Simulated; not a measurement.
# Ag2Cd4Ga2S8, PBEsol: a self-consistent calculation at fixed positions

Program: an electronic-structure code (development build), plane waves with its own PAW datasets. The cell is a slab in vacuum. It was generated, and needn't be a real material.

## Input

Lengths are in Å, energies in eV and positions fractional. Keys for the starting density, mixing and convergence are left out.

```yaml
crystal:
  lattice:
    - [8.280666, 0.0, 0.0]
    - [-0.140739, -9.766365, 0.0]
    - [0.0, 0.0, 14.15117]
  atoms:
    - { symbol: Ag, position: [0.009723, 0.959066, 0.26505] }
    - { symbol: Ag, position: [0.506817, 0.377961, 0.203728] }
    - { symbol: Cd, position: [0.253191, 0.70395, 0.087238] }
    - { symbol: Cd, position: [0.249461, 0.127166, 0.043097] }
    - { symbol: Cd, position: [0.743965, 0.697315, 0.09207] }
    - { symbol: Cd, position: [0.753331, 0.116184, 0.03503] }
    - { symbol: Ga, position: [0.515978, 0.967369, 0.257008] }
    - { symbol: Ga, position: [0.003853, 0.384264, 0.201628] }
    - { symbol: S, position: [0.273438, 0.831997, 0.245288] }
    - { symbol: S, position: [0.238956, 0.407601, 0.307324] }
    - { symbol: S, position: [0.744875, 0.817143, 0.248208] }
    - { symbol: S, position: [0.771651, 0.405397, 0.308913] }
    - { symbol: S, position: [0.992015, 0.54606, 0.085107] }
    - { symbol: S, position: [0.514752, 0.137038, 0.143794] }
    - { symbol: S, position: [0.493534, 0.553103, 0.069564] }
    - { symbol: S, position: [0.010171, 0.160394, 0.133621] }
kpoints:
  mp_grid: { grid: [2, 2, 1], shift: [0.5, 0.5, 0.0] }
magnetization:
  spin_polarized: false
scf:
  occupations: { method: fermi_dirac }
  lower_state_search: "off"
hamiltonian:
  pseudopotentials: { kind: paw }
  xc: pbesol
basis:
  ecutwfc: 420
```

## Result

- Free energy: -62343.9026 eV per cell, -3896.4939 eV per atom (its zero depends on the PAW datasets)
- Energy extrapolated to zero smearing: -62343.6965 eV per cell
- Valence electrons: 192
- k-points at the start of the run: 2
- Spin: not polarised

Electrons near each atom are the smooth valence density's integral over a sphere (radii in Å: Ag 1.40, Cd 1.40, Ga 1.40, S 1.32). The spheres may overlap, only waves up to 11 Å⁻¹ are summed, and the values aren't ionic charges.

| Atom | Electrons |
|---|---|
| Ag 1 | 17.91 |
| Ag 2 | 17.95 |
| Cd 3 | 18.64 |
| Cd 4 | 18.64 |
| Cd 5 | 18.69 |
| Cd 6 | 18.61 |
| Ga 7 | 11.89 |
| Ga 8 | 12.02 |
| S 9 | 5.19 |
| S 10 | 5.01 |
| S 11 | 5.18 |
| S 12 | 5.02 |
| S 13 | 5.27 |
| S 14 | 5.30 |
| S 15 | 5.21 |
| S 16 | 5.30 |

Long-wave Fourier components of the smooth valence density, as the integral over the cell of the density times exp(-iG·r), in electrons:

| h k l | d, Å | Re | Im |
|---|---|---|---|
| 0 0 1 | 14.151 | 91.2 | -128 |
| 0 1 0 | 9.766 | 14.4 | -5.46 |
| 1 0 0 | 8.280 | -0.44 | 0.82 |
| 0 1 1 | 8.038 | 5.36 | -6.64 |
| 0 1 -1 | 8.038 | 7.07 | 3.21 |
| 1 0 1 | 7.146 | -3.26 | 0.04 |
| 1 0 -1 | 7.146 | -3.83 | 0.17 |
| 0 0 2 | 7.076 | -19.6 | -74.7 |
| 1 -1 0 | 6.361 | 7.99 | -2.99 |
| 1 1 0 | 6.271 | 7.11 | 2.42 |
| 1 -1 1 | 5.802 | -4.40 | -6.14 |
| 1 -1 -1 | 5.802 | 5.88 | 8.90 |
| 1 1 1 | 5.733 | 3.02 | -6.09 |
| 1 1 -1 | 5.733 | -1.86 | 5.15 |

This state isn't known to be the ground state.
